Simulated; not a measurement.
# Ba4Sb4Zn2, BLYP: a self-consistent calculation at fixed positions

Program: an electronic-structure code (development build), plane waves with its own PAW datasets. The cell is strained, with displaced atoms. It was generated, and needn't be a real material.

## Input

Lengths are in Å, energies in eV and positions fractional. Keys for the starting density, mixing and convergence are left out.

```yaml
crystal:
  lattice:
    - [0.005873, 0.006413, 6.683074]
    - [6.911469, -3.501943, 3.344187]
    - [6.906476, 3.503672, -3.332261]
  atoms:
    - { symbol: Ba, position: [0.284507, 0.065376, 0.654147] }
    - { symbol: Ba, position: [0.707823, 0.922208, 0.36211] }
    - { symbol: Ba, position: [0.219026, 0.686516, 0.093267] }
    - { symbol: Ba, position: [0.756589, 0.377013, 0.882343] }
    - { symbol: Sb, position: [0.31225, 0.799888, 0.435972] }
    - { symbol: Sb, position: [0.702543, 0.170556, 0.61959] }
    - { symbol: Sb, position: [0.190848, 0.442559, 0.791698] }
    - { symbol: Sb, position: [0.790475, 0.594148, 0.184011] }
    - { symbol: Zn, position: [0.244372, 0.523891, 0.476558] }
    - { symbol: Zn, position: [0.752504, 0.479829, 0.49925] }
kpoints:
  mp_grid: { grid: [4, 3, 3], shift: [0.0, 0.5, 0.0] }
magnetization:
  spin_polarized: false
scf:
  occupations: { method: fermi_dirac }
  lower_state_search: "off"
hamiltonian:
  pseudopotentials: { kind: paw }
  xc: blyp
basis:
  ecutwfc: 420
```

## Result

- Free energy: -56541.7848 eV per cell, -5654.1785 eV per atom (its zero depends on the PAW datasets)
- Energy extrapolated to zero smearing: -56541.7714 eV per cell
- Valence electrons: 124
- k-points at the start of the run: 19
- Spin: not polarised

Electrons near each atom are the smooth valence density's integral over a sphere (radii in Å: Ba 1.40, Sb 1.40, Zn 1.40). The spheres may overlap, only waves up to 11 Å⁻¹ are summed, and the values aren't ionic charges.

| Atom | Electrons |
|---|---|
| Ba 1 | 7.41 |
| Ba 2 | 7.41 |
| Ba 3 | 7.45 |
| Ba 4 | 7.48 |
| Sb 5 | 13.43 |
| Sb 6 | 13.37 |
| Sb 7 | 13.30 |
| Sb 8 | 13.32 |
| Zn 9 | 11.56 |
| Zn 10 | 11.45 |

Long-wave Fourier components of the smooth valence density, as its integral over the cell times exp(-iG·r), in electrons:

| h k l | d, Å | Re | Im |
|---|---|---|---|
| 0 1 1 | 6.909 | 28.2 | 0.76 |
| 0 0 1 | 6.254 | -31.9 | 4.25 |
| 0 1 0 | 6.252 | -29.3 | 6.09 |
| 1 1 0 | 6.020 | 4.66 | -0.01 |
| 1 0 -1 | 6.012 | 2.02 | 2.24 |
| 1 0 0 | 4.842 | -1.73 | 0.90 |
| 1 1 -1 | 4.833 | 0.42 | -3.14 |
| 1 1 1 | 3.968 | -21.3 | 1.95 |
| 1 -1 -1 | 3.963 | 23.0 | 0.32 |
| 1 2 0 | 3.962 | 16.9 | 1.52 |
| 1 0 -2 | 3.958 | -20.9 | -3.91 |
| 0 1 2 | 3.850 | -11.6 | 1.89 |
| 0 2 1 | 3.849 | -15.4 | 3.94 |
| 1 2 1 | 3.796 | 7.30 | 1.29 |

This state isn't known to be the ground state.
